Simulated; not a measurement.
# La2PbH6, r2SCAN: a self-consistent calculation at fixed positions

Program: an electronic-structure code (development build), plane waves with its own PAW datasets. The cell is disordered. It was generated, and needn't be a real material.

## Input

Lengths are in Å, energies in eV and positions fractional. Keys for the starting density, mixing and convergence are left out.

```yaml
crystal:
  lattice:
    - [4.834831, -0.803895, -0.562866]
    - [-0.019633, 5.811392, 0.098398]
    - [0.033112, -0.130377, 4.405434]
  atoms:
    - { symbol: La, position: [0.346051, 0.845851, 0.741067] }
    - { symbol: La, position: [0.092846, 0.306211, 0.330305] }
    - { symbol: Pb, position: [0.773708, 0.737115, 0.285942] }
    - { symbol: H, position: [0.633583, 0.482753, 0.668184] }
    - { symbol: H, position: [0.6301, 0.394576, 0.389801] }
    - { symbol: H, position: [0.45591, 0.270879, 0.832013] }
    - { symbol: H, position: [0.159398, 0.90929, 0.218434] }
    - { symbol: H, position: [0.534786, 0.282191, 0.128137] }
    - { symbol: H, position: [0.954836, 0.984058, 0.952065] }
kpoints:
  mp_grid: { grid: [4, 3, 4], shift: [0.0, 0.5, 0.0] }
magnetization:
  spin_polarized: false
scf:
  occupations: { method: fermi_dirac, width: 0.035 }
  lower_state_search: "off"
hamiltonian:
  pseudopotentials: { kind: paw }
  xc: r2scan
basis:
  ecutwfc: 500
```

## Result

- Free energy: -24544.3134 eV per cell, -2727.1459 eV per atom (its zero depends on the PAW datasets)
- Energy extrapolated to zero smearing: -24544.3074 eV per cell
- Valence electrons: 42
- k-points at the start of the run: 26
- Spin: not polarised

Electrons near each atom are the smooth valence density's integral over a sphere (radii in Å: La 1.40, Pb 1.40, H 0.66). The spheres may overlap, only waves up to 11 Å⁻¹ are summed, and the values aren't ionic charges.

| Atom | Electrons |
|---|---|
| La 1 | 8.25 |
| La 2 | 8.21 |
| Pb 3 | 12.29 |
| H 4 | 0.57 |
| H 5 | 0.62 |
| H 6 | 0.60 |
| H 7 | 0.67 |
| H 8 | 0.59 |
| H 9 | 0.63 |

Long-wave Fourier components of the smooth valence density, as its integral over the cell times exp(-iG·r), in electrons:

| h k l | d, Å | Re | Im |
|---|---|---|---|
| 0 1 0 | 5.727 | 0.70 | 8.88 |
| 1 0 0 | 4.836 | 1.96 | 1.58 |
| 0 0 1 | 4.383 | -4.85 | -9.48 |
| 1 -1 0 | 4.051 | 6.49 | -0.18 |
| 0 1 -1 | 3.533 | 1.84 | -4.72 |
| 1 0 -1 | 3.433 | -10.9 | 7.02 |
| 0 1 1 | 3.430 | 2.91 | 4.00 |
| 1 1 0 | 3.419 | -7.87 | -6.15 |
| 1 0 1 | 3.089 | 6.94 | -7.83 |
| 1 -1 -1 | 3.079 | -2.53 | 9.83 |
| 1 -1 1 | 2.880 | -0.22 | -11.7 |
| 0 2 0 | 2.863 | -10.5 | 6.40 |
| 1 1 -1 | 2.826 | 1.38 | -7.85 |
| 1 -2 0 | 2.671 | -5.42 | -2.81 |

This state isn't known to be the ground state.
